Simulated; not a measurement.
# BaHSiMo, revPBE: a self-consistent calculation at fixed positions

Program: an electronic-structure code (development build), plane waves with its own PAW datasets. The cell is a known structure type with other elements put in, then strained and with its atoms displaced. It was generated, and needn't be a real material.

## Input

Lengths are in Å, energies in eV and positions fractional. Keys for the starting density, mixing and convergence are left out.

```yaml
crystal:
  lattice:
    - [4.233419, -0.06074, -0.02431]
    - [-2.169312, 3.697229, 0.0472]
    - [-0.029785, 0.049581, 5.158636]
  atoms:
    - { symbol: Ba, position: [0.925411, 0.961918, 0.003341] }
    - { symbol: H, position: [0.705379, 0.374374, 0.857476] }
    - { symbol: Si, position: [0.347278, 0.661106, 0.463735] }
    - { symbol: Mo, position: [0.648807, 0.288029, 0.549973] }
kpoints:
  mp_grid: { grid: [5, 5, 4], shift: [0.5, 0.5, 0.0] }
magnetization:
  spin_polarized: false
scf:
  occupations: { method: gaussian, width: 0.0312 }
  lower_state_search: "off"
hamiltonian:
  pseudopotentials: { kind: paw }
  xc: revpbe
basis:
  ecutwfc: 420
```

## Result

- Free energy: -11570.5254 eV per cell, -2892.6314 eV per atom (its zero depends on the PAW datasets)
- Energy extrapolated to zero smearing: -11570.5241 eV per cell
- Valence electrons: 29
- k-points at the start of the run: 51
- Spin: not polarised

Electrons near each atom are the smooth valence density's integral over a sphere (radii in Å: Ba 1.40, H 0.66, Si 1.40, Mo 1.40). The spheres may overlap, only waves up to 11 Å⁻¹ are summed, and the values aren't ionic charges.

| Atom | Electrons |
|---|---|
| Ba 1 | 7.45 |
| H 2 | 0.78 |
| Si 3 | 3.55 |
| Mo 4 | 12.84 |

Long-wave Fourier components of the smooth valence density, as its integral over the cell times exp(-iG·r), in electrons:

| h k l | d, Å | Re | Im |
|---|---|---|---|
| 0 0 1 | 5.158 | -6.20 | 3.48 |
| 1 -1 0 | 3.711 | -2.41 | -5.15 |
| 0 1 0 | 3.665 | 0.92 | -6.96 |
| 1 0 0 | 3.621 | -2.51 | 8.89 |
| 1 -1 -1 | 3.040 | 5.78 | 6.91 |
| 0 1 1 | 3.015 | 8.34 | 5.76 |
| 1 -1 1 | 2.985 | 10.7 | 3.11 |
| 1 0 -1 | 2.964 | 10.4 | -1.49 |
| 1 0 1 | 2.963 | 5.16 | -4.57 |
| 0 1 -1 | 2.961 | 2.25 | 7.51 |
| 0 0 2 | 2.579 | 8.04 | -2.88 |
| 1 -2 0 | 2.143 | 6.27 | -1.98 |
| 1 -1 -2 | 2.137 | 0.54 | -4.03 |
| 0 1 2 | 2.128 | -1.99 | -3.13 |

This state isn't known to be the ground state.
